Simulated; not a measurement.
# Ba2TiClO2, a composed functional: a self-consistent calculation at fixed positions

Program: an electronic-structure code (development build), plane waves with its own PAW datasets. The cell is a known structure type with other elements put in, at an estimated volume. It was generated, and needn't be a real material.

## Input

Lengths are in Å, energies in eV and positions fractional. Keys for the starting density, mixing and convergence are left out.

```yaml
crystal:
  lattice:
    - [2.13679278, 3.70103229, 0.0]
    - [-2.13679278, 3.70103229, 0.0]
    - [0.0, -2.46735453, 9.54474021]
  atoms:
    - { symbol: Ba, position: [0.255, 0.255, 0.765] }
    - { symbol: Ba, position: [0.745, 0.745, 0.235] }
    - { symbol: Ti, position: [0.5, 0.5, 0.5] }
    - { symbol: Cl, position: [0.0, 0.0, 0.0] }
    - { symbol: O, position: [0.437, 0.437, 0.311] }
    - { symbol: O, position: [0.563, 0.563, 0.689] }
kpoints:
  mp_grid: { grid: [5, 5, 2], shift: [0.0, 0.0, 0.5] }
magnetization:
  spin_polarized: false
scf:
  occupations: { method: fermi_dirac, width: 0.0366 }
  lower_state_search: "off"
hamiltonian:
  pseudopotentials: { kind: paw }
  xc: { exchange: { rpw86: 0.21, rpbe: 0.79 }, correlation: lda }
basis:
  ecutwfc: 420
```

## Result

- Free energy: -16865.5840 eV per cell, -2810.9307 eV per atom (its zero depends on the PAW datasets)
- Energy extrapolated to zero smearing: -16865.5748 eV per cell
- Valence electrons: 51
- k-points at the start of the run: 15
- Spin: not polarised

Electrons near each atom are the smooth valence density's integral over a sphere (radii in Å: Ba 1.40, Ti 1.40, Cl 1.28, O 0.95). The spheres may overlap, only waves up to 11 Å⁻¹ are summed, and the values aren't ionic charges.

| Atom | Electrons |
|---|---|
| Ba 1 | 7.43 |
| Ba 2 | 7.43 |
| Ti 3 | 11.64 |
| Cl 4 | 6.29 |
| O 5 | 5.78 |
| O 6 | 5.78 |

Long-wave Fourier components of the smooth valence density, as its integral over the cell times exp(-iG·r), in electrons:

| h k l | d, Å | Re | Im |
|---|---|---|---|
| 0 0 1 | 9.545 | -7.54 | 0.00 |
| 0 0 2 | 4.772 | -5.07 | 0.00 |
| 0 1 0 | 3.671 | -13.5 | 0.00 |
| 1 1 -1 | 3.671 | -13.5 | 0.00 |
| 1 0 0 | 3.671 | -13.5 | 0.00 |
| 0 1 -1 | 3.583 | 10.5 | 0.00 |
| 1 1 0 | 3.583 | 10.5 | 0.00 |
| 1 0 -1 | 3.583 | 10.5 | 0.00 |
| 0 1 1 | 3.288 | 19.7 | 0.00 |
| 1 1 -2 | 3.288 | 19.7 | 0.00 |
| 1 0 1 | 3.288 | 19.7 | 0.00 |
| 0 0 3 | 3.182 | 2.63 | 0.00 |
| 0 1 -2 | 3.108 | -1.02 | 0.00 |
| 1 1 1 | 3.108 | -1.02 | 0.00 |

This state isn't known to be the ground state.
